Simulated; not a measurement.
# Yb2N2, PBEsol +U: a self-consistent calculation at fixed positions

Program: an electronic-structure code (development build), plane waves with its own PAW datasets. The cell is a known structure type with other elements put in, at an estimated volume. It was generated, and needn't be a real material.

## Input

Lengths are in Å, energies in eV and positions fractional. Keys for the starting density, mixing and convergence are left out.

```yaml
crystal:
  lattice:
    - [2.36473422, 2.36473422, 0.0]
    - [-2.36473422, 2.36473422, 0.0]
    - [0.0, 0.0, 4.72946844]
  atoms:
    - { symbol: Yb, position: [0.0, 0.0, 0.0], spin: 1.0 }
    - { symbol: Yb, position: [0.5, 0.5, 0.5], spin: 1.0 }
    - { symbol: "N", position: [0.0, 0.0, 0.5] }
    - { symbol: "N", position: [0.5, 0.5, 0.0] }
kpoints:
  mp_grid: { grid: [5, 5, 4], shift: [0.0, 0.0, 0.0] }
magnetization:
  spin_polarized: true
scf:
  occupations: { method: fermi_dirac, width: 0.0398 }
hamiltonian:
  pseudopotentials: { kind: paw }
  xc: pbesol
  hubbard:
    projectors: all-electron-ortho-atomic
    sites: [{ species: Yb, l: f, u_eff: 2.21 }]
basis:
  ecutwfc: 420
```

## Result

- Free energy: -28114.2627 eV per cell, -7028.5657 eV per atom (its zero depends on the PAW datasets)
- Energy extrapolated to zero smearing: -28114.2490 eV per cell
- Valence electrons: 58
- k-points at the start of the run: 51 (the crystal's symmetry wasn't imposed)
- Spin: collinear
- Total spin moment of the cell: about 1.3 μB

Electrons near each atom are the smooth valence density's integral over a sphere (radii in Å: Yb 1.40, N 1.02). The spheres may overlap, only waves up to 11 Å⁻¹ are summed, and the values aren't ionic charges. The spin moments are the program's own, from other spheres that don't overlap.

| Atom | Electrons | Spin moment, μB |
|---|---|---|
| Yb 1 | 22.30 | 0.71 |
| Yb 2 | 22.35 | 0.45 |
| N 3 | 4.83 | 0.06 |
| N 4 | 4.84 | 0.04 |

Long-wave Fourier components of the smooth valence density, as its integral over the cell times exp(-iG·r), in electrons:

| h k l | d, Å | Re | Im |
|---|---|---|---|
| 0 0 1 | 4.729 | -0.04 | 0.00 |
| 0 1 0 | 3.344 | -0.05 | 0.00 |
| 1 0 0 | 3.344 | -0.05 | 0.00 |
| 0 1 1 | 2.731 | 24.5 | 0.00 |
| 0 1 -1 | 2.731 | 24.5 | 0.00 |
| 1 0 1 | 2.731 | 24.5 | 0.00 |
| 1 0 -1 | 2.731 | 24.5 | 0.00 |
| 0 0 2 | 2.365 | 33.1 | 0.00 |
| 1 1 0 | 2.365 | 33.1 | 0.00 |
| 1 -1 0 | 2.365 | 33.1 | 0.00 |
| 1 1 1 | 2.115 | -0.04 | 0.00 |
| 1 1 -1 | 2.115 | -0.04 | 0.00 |
| 1 -1 1 | 2.115 | -0.04 | 0.00 |
| 1 -1 -1 | 2.115 | -0.04 | 0.00 |

This state isn't known to be the ground state.
